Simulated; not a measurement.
# Tb2B2H8, PBE: a self-consistent calculation at fixed positions

Program: an electronic-structure code (development build), plane waves with its own PAW datasets. The cell is a known structure type with other elements put in, then strained and with its atoms displaced. It was generated, and needn't be a real material.

## Input

Lengths are in Å, energies in eV and positions fractional. Keys for the starting density, mixing and convergence are left out.

```yaml
crystal:
  lattice:
    - [2.458361, 4.258388, -0.072344]
    - [-2.335966, 4.187724, -0.053958]
    - [-0.02993, -0.118703, 7.928414]
  atoms:
    - { symbol: Tb, position: [0.316636, 0.347369, 0.001335] }
    - { symbol: Tb, position: [0.650591, 0.667333, 0.506006] }
    - { symbol: B, position: [0.321858, 0.342023, 0.577901] }
    - { symbol: B, position: [0.676607, 0.669172, 0.071504] }
    - { symbol: H, position: [0.340074, 0.339908, 0.418518] }
    - { symbol: H, position: [0.66583, 0.670389, 0.908486] }
    - { symbol: H, position: [0.19606, 0.219407, 0.629064] }
    - { symbol: H, position: [0.805919, 0.40047, 0.130845] }
    - { symbol: H, position: [0.598364, 0.197028, 0.630868] }
    - { symbol: H, position: [0.797791, 0.783471, 0.134348] }
    - { symbol: H, position: [0.18744, 0.618112, 0.620133] }
    - { symbol: H, position: [0.402046, 0.797603, 0.130568] }
kpoints:
  mp_grid: { grid: [4, 5, 3], shift: [0.0, 0.5, 0.5] }
magnetization:
  spin_polarized: false
scf:
  occupations: { method: fermi_dirac }
  lower_state_search: "off"
hamiltonian:
  pseudopotentials: { kind: paw }
  xc: pbe
basis:
  ecutwfc: 420
```

## Result

- Free energy: -20317.4101 eV per cell, -1693.1175 eV per atom (its zero depends on the PAW datasets)
- Energy extrapolated to zero smearing: -20316.5618 eV per cell
- Valence electrons: 52
- k-points at the start of the run: 31
- Spin: not polarised

Electrons near each atom are the smooth valence density's integral over a sphere (radii in Å: Tb 1.40, B 1.15, H 0.66). The spheres may overlap, only waves up to 11 Å⁻¹ are summed, and the values aren't ionic charges.

| Atom | Electrons |
|---|---|
| Tb 1 | 16.85 |
| Tb 2 | 16.85 |
| B 3 | 3.73 |
| B 4 | 3.69 |
| H 5 | 0.72 |
| H 6 | 0.71 |
| H 7 | 0.83 |
| H 8 | 0.77 |
| H 9 | 0.76 |
| H 10 | 0.86 |
| H 11 | 0.79 |
| H 12 | 0.74 |

Long-wave Fourier components of the smooth valence density, as its integral over the cell times exp(-iG·r), in electrons:

| h k l | d, Å | Re | Im |
|---|---|---|---|
| 0 0 1 | 7.926 | -0.04 | 0.58 |
| 1 0 0 | 4.221 | -17.1 | -1.44 |
| 1 1 0 | 4.220 | -16.7 | -0.66 |
| 0 1 0 | 4.117 | -18.5 | 0.88 |
| 0 0 2 | 3.963 | 30.6 | -7.87 |
| 1 1 -1 | 3.772 | 0.18 | 18.5 |
| 1 0 -1 | 3.758 | 0.59 | -17.4 |
| 1 0 1 | 3.693 | 4.11 | -17.8 |
| 1 1 1 | 3.680 | -3.24 | 17.9 |
| 0 1 -1 | 3.666 | -2.64 | -17.0 |
| 0 1 1 | 3.641 | 0.76 | -17.3 |
| 1 1 -2 | 2.933 | -11.4 | -2.09 |
| 1 0 -2 | 2.920 | -12.9 | -2.57 |
| 0 1 -2 | 2.867 | -14.0 | -0.94 |

This state isn't known to be the ground state.
